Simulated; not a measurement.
# O8Mg2Na4Si2B, PBE: a self-consistent calculation at fixed positions

Program: an electronic-structure code (development build), plane waves with its own PAW datasets. The cell is a crystal's, with a point defect. It was generated, and needn't be a real material.

## Input

Lengths are in Å, energies in eV and positions fractional. Keys for the starting density, mixing and convergence are left out.

```yaml
crystal:
  lattice:
    - [7.072974, 0.229041, -0.087192]
    - [0.179054, 5.261283, -0.001483]
    - [-0.062606, -0.001333, 5.241133]
  atoms:
    - { symbol: O, position: [0.710284, 0.60516, 0.44029] }
    - { symbol: O, position: [0.213344, 0.402176, 0.936669] }
    - { symbol: O, position: [0.275295, 0.712391, 0.312625] }
    - { symbol: O, position: [0.775431, 0.284761, 0.81221] }
    - { symbol: Mg, position: [0.001653, 0.182319, 0.994728] }
    - { symbol: Mg, position: [0.500268, 0.809317, 0.500841] }
    - { symbol: O, position: [0.93614, 0.214024, 0.364638] }
    - { symbol: O, position: [0.436921, 0.785696, 0.860509] }
    - { symbol: O, position: [0.559071, 0.150376, 0.429061] }
    - { symbol: O, position: [0.061908, 0.844299, 0.929704] }
    - { symbol: Na, position: [0.494467, 0.186295, 0.98851] }
    - { symbol: Na, position: [0.994846, 0.809631, 0.492113] }
    - { symbol: Na, position: [0.749853, 0.670554, 0.984454] }
    - { symbol: Na, position: [0.250623, 0.329233, 0.485303] }
    - { symbol: Si, position: [0.249814, 0.686003, 0.007065] }
    - { symbol: Si, position: [0.748708, 0.310659, 0.506343] }
    - { symbol: B, position: [0.206488, 0.011398, 0.81889] }
kpoints:
  mp_grid: { grid: [3, 4, 4], shift: [0.0, 0.5, 0.0] }
magnetization:
  spin_polarized: false
scf:
  occupations: { method: fermi_dirac }
  lower_state_search: "off"
hamiltonian:
  pseudopotentials: { kind: paw }
  xc: pbe
basis:
  ecutwfc: 420
```

## Result

- Free energy: -15769.7726 eV per cell, -927.6337 eV per atom (its zero depends on the PAW datasets)
- Energy extrapolated to zero smearing: -15769.7055 eV per cell
- Valence electrons: 115
- k-points at the start of the run: 24
- Spin: not polarised

Electrons near each atom are the smooth valence density's integral over a sphere (radii in Å: O 0.95, Mg 1.40, Na 1.40, Si 1.40, B 1.15). The spheres may overlap, only waves up to 11 Å⁻¹ are summed, and the values aren't ionic charges.

| Atom | Electrons |
|---|---|
| O 1 | 5.92 |
| O 2 | 5.90 |
| O 3 | 5.88 |
| O 4 | 5.90 |
| Mg 5 | 10.43 |
| Mg 6 | 10.31 |
| O 7 | 5.88 |
| O 8 | 5.82 |
| O 9 | 5.83 |
| O 10 | 6.05 |
| Na 11 | 8.56 |
| Na 12 | 8.54 |
| Na 13 | 8.41 |
| Na 14 | 8.53 |
| Si 15 | 8.07 |
| Si 16 | 7.58 |
| B 17 | 3.36 |

Long-wave Fourier components of the smooth valence density, as its integral over the cell times exp(-iG·r), in electrons:

| h k l | d, Å | Re | Im |
|---|---|---|---|
| 1 0 0 | 7.060 | 0.42 | -2.83 |
| 0 1 0 | 5.253 | 2.99 | -0.05 |
| 0 0 1 | 5.240 | 0.43 | 2.75 |
| 1 1 0 | 4.355 | 1.73 | -7.68 |
| 1 0 -1 | 4.257 | 7.68 | -1.25 |
| 1 0 1 | 4.160 | 6.07 | -2.81 |
| 1 -1 0 | 4.086 | -0.12 | 3.84 |
| 0 1 1 | 3.711 | 1.48 | -6.02 |
| 0 1 -1 | 3.708 | 0.25 | -9.44 |
| 2 0 0 | 3.530 | 6.46 | -1.37 |
| 1 1 -1 | 3.373 | -0.84 | -2.00 |
| 1 1 1 | 3.326 | 5.27 | -2.79 |
| 1 -1 -1 | 3.245 | -0.63 | -3.00 |
| 1 -1 1 | 3.200 | 4.39 | -2.90 |

This state isn't known to be the ground state.
